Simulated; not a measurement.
# Na5SiO6, a composed functional: a self-consistent calculation at fixed positions

Program: an electronic-structure code (development build), plane waves with its own PAW datasets. The cell is a known structure type with other elements put in, at an estimated volume. It was generated, and needn't be a real material.

## Input

Lengths are in Å, energies in eV and positions fractional. Keys for the starting density, mixing and convergence are left out.

```yaml
crystal:
  lattice:
    - [2.876887, 4.416416, 0.0]
    - [2.876887, -4.416416, 0.0]
    - [2.033785, 0.0, -5.29542]
  atoms:
    - { symbol: Na, position: [0.6667, 0.3333, 0.0] }
    - { symbol: Na, position: [0.3333, 0.6667, 0.0] }
    - { symbol: Na, position: [0.8263, 0.1737, 0.5] }
    - { symbol: Na, position: [0.1737, 0.8263, 0.5] }
    - { symbol: Na, position: [0.5, 0.5, 0.5] }
    - { symbol: Si, position: [0.0, 0.0, 0.0] }
    - { symbol: O, position: [0.6552, 0.9306, 0.2129] }
    - { symbol: O, position: [0.0694, 0.3448, 0.7871] }
    - { symbol: O, position: [0.3448, 0.0694, 0.7871] }
    - { symbol: O, position: [0.9306, 0.6552, 0.2129] }
    - { symbol: O, position: [0.7974, 0.7974, 0.7994] }
    - { symbol: O, position: [0.2026, 0.2026, 0.2006] }
kpoints:
  mp_grid: { grid: [4, 4, 4], shift: [0.5, 0.5, 0.0] }
magnetization:
  spin_polarized: false
scf:
  occupations: { method: fermi_dirac }
  lower_state_search: "off"
hamiltonian:
  pseudopotentials: { kind: paw }
  xc: { exchange: { rpbe: 0.29, slater: 0.71 }, correlation: lda }
basis:
  ecutwfc: 420
```

## Result

- Free energy: -11376.0308 eV per cell, -948.0026 eV per atom (its zero depends on the PAW datasets)
- Energy extrapolated to zero smearing: -11375.8110 eV per cell
- Valence electrons: 85
- k-points at the start of the run: 22
- Spin: not polarised

Electrons near each atom are the smooth valence density's integral over a sphere (radii in Å: Na 1.40, Si 1.40, O 0.95). The spheres may overlap, only waves up to 11 Å⁻¹ are summed, and the values aren't ionic charges.

| Atom | Electrons |
|---|---|
| Na 1 | 8.72 |
| Na 2 | 8.72 |
| Na 3 | 8.52 |
| Na 4 | 8.52 |
| Na 5 | 8.59 |
| Si 6 | 5.48 |
| O 7 | 5.62 |
| O 8 | 5.62 |
| O 9 | 5.62 |
| O 10 | 5.62 |
| O 11 | 5.58 |
| O 12 | 5.58 |

Long-wave Fourier components of the smooth valence density, as its integral over the cell times exp(-iG·r), in electrons:

| h k l | d, Å | Re | Im |
|---|---|---|---|
| 0 0 1 | 5.295 | 3.17 | 0.00 |
| 0 1 0 | 4.589 | 0.76 | 0.00 |
| 1 0 0 | 4.589 | 0.76 | 0.00 |
| 1 -1 0 | 4.416 | 0.56 | 0.00 |
| 0 1 1 | 4.155 | -0.14 | 0.00 |
| 1 0 1 | 4.155 | -0.14 | 0.00 |
| 1 -1 1 | 3.392 | -2.54 | 0.00 |
| 1 -1 -1 | 3.392 | -2.54 | 0.00 |
| 0 1 -1 | 3.038 | -6.58 | 0.00 |
| 1 0 -1 | 3.038 | -6.58 | 0.00 |
| 1 1 1 | 2.841 | -7.38 | 0.00 |
| 1 1 0 | 2.686 | 11.3 | 0.00 |
| 0 1 2 | 2.675 | -10.7 | 0.00 |
| 1 0 2 | 2.675 | -10.7 | 0.00 |

This state isn't known to be the ground state.
